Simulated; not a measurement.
# Pt4In2Zr4, revPBE: a self-consistent calculation at fixed positions

Program: an electronic-structure code (development build), plane waves with its own PAW datasets. The cell is disordered. It was generated, and needn't be a real material.

## Input

Lengths are in Å, energies in eV and positions fractional. Keys for the starting density, mixing and convergence are left out.

```yaml
crystal:
  lattice:
    - [5.460495, -0.217901, -0.215735]
    - [0.940943, 5.766292, -0.701952]
    - [-0.839879, 0.320041, 6.059538]
  atoms:
    - { symbol: Pt, position: [0.404465, 0.825728, 0.767359] }
    - { symbol: Pt, position: [0.85613, 0.085358, 0.516309] }
    - { symbol: Pt, position: [0.923622, 0.362569, 0.850855] }
    - { symbol: Pt, position: [0.590275, 0.075071, 0.096604] }
    - { symbol: In, position: [0.540443, 0.500106, 0.029123] }
    - { symbol: In, position: [0.08837, 0.196394, 0.224428] }
    - { symbol: Zr, position: [0.827692, 0.555041, 0.446846] }
    - { symbol: Zr, position: [0.940839, 0.826639, 0.877322] }
    - { symbol: Zr, position: [0.422317, 0.34379, 0.587988] }
    - { symbol: Zr, position: [0.253574, 0.74584, 0.318517] }
kpoints:
  mp_grid: { grid: [4, 3, 3], shift: [0.5, 0.0, 0.0] }
magnetization:
  spin_polarized: false
scf:
  occupations: { method: cold, width: 0.1428 }
  lower_state_search: "off"
hamiltonian:
  pseudopotentials: { kind: paw }
  xc: revpbe
basis:
  ecutwfc: 420
```

## Result

- Free energy: -78094.6607 eV per cell, -7809.4661 eV per atom (its zero depends on the PAW datasets)
- Energy extrapolated to zero smearing: -78094.6605 eV per cell
- Valence electrons: 146
- k-points at the start of the run: 18
- Spin: not polarised

Electrons near each atom are the smooth valence density's integral over a sphere (radii in Å: Pt 1.40, In 1.40, Zr 1.40). The spheres may overlap, only waves up to 11 Å⁻¹ are summed, and the values aren't ionic charges.

| Atom | Electrons |
|---|---|
| Pt 1 | 17.14 |
| Pt 2 | 17.22 |
| Pt 3 | 17.26 |
| Pt 4 | 17.08 |
| In 5 | 11.97 |
| In 6 | 11.96 |
| Zr 7 | 10.24 |
| Zr 8 | 10.16 |
| Zr 9 | 10.08 |
| Zr 10 | 10.19 |

Long-wave Fourier components of the smooth valence density, as its integral over the cell times exp(-iG·r), in electrons:

| h k l | d, Å | Re | Im |
|---|---|---|---|
| 0 0 1 | 6.014 | 6.28 | 7.82 |
| 0 1 0 | 5.825 | 6.68 | -9.90 |
| 1 0 0 | 5.348 | 0.85 | 13.6 |
| 1 0 -1 | 4.381 | -8.06 | 1.68 |
| 0 1 -1 | 4.334 | 7.55 | 5.64 |
| 1 1 0 | 4.179 | 15.5 | -11.4 |
| 0 1 1 | 4.049 | -10.0 | -4.74 |
| 1 1 -1 | 3.765 | -17.9 | -4.84 |
| 1 -1 0 | 3.737 | -15.2 | 13.0 |
| 1 0 1 | 3.698 | -14.7 | 1.74 |
| 1 -1 -1 | 3.285 | -5.48 | 4.20 |
| 1 1 1 | 3.174 | 0.61 | -3.23 |
| 1 -1 1 | 3.073 | -9.32 | -10.2 |
| 0 0 2 | 3.007 | 4.07 | 4.07 |

This state isn't known to be the ground state.
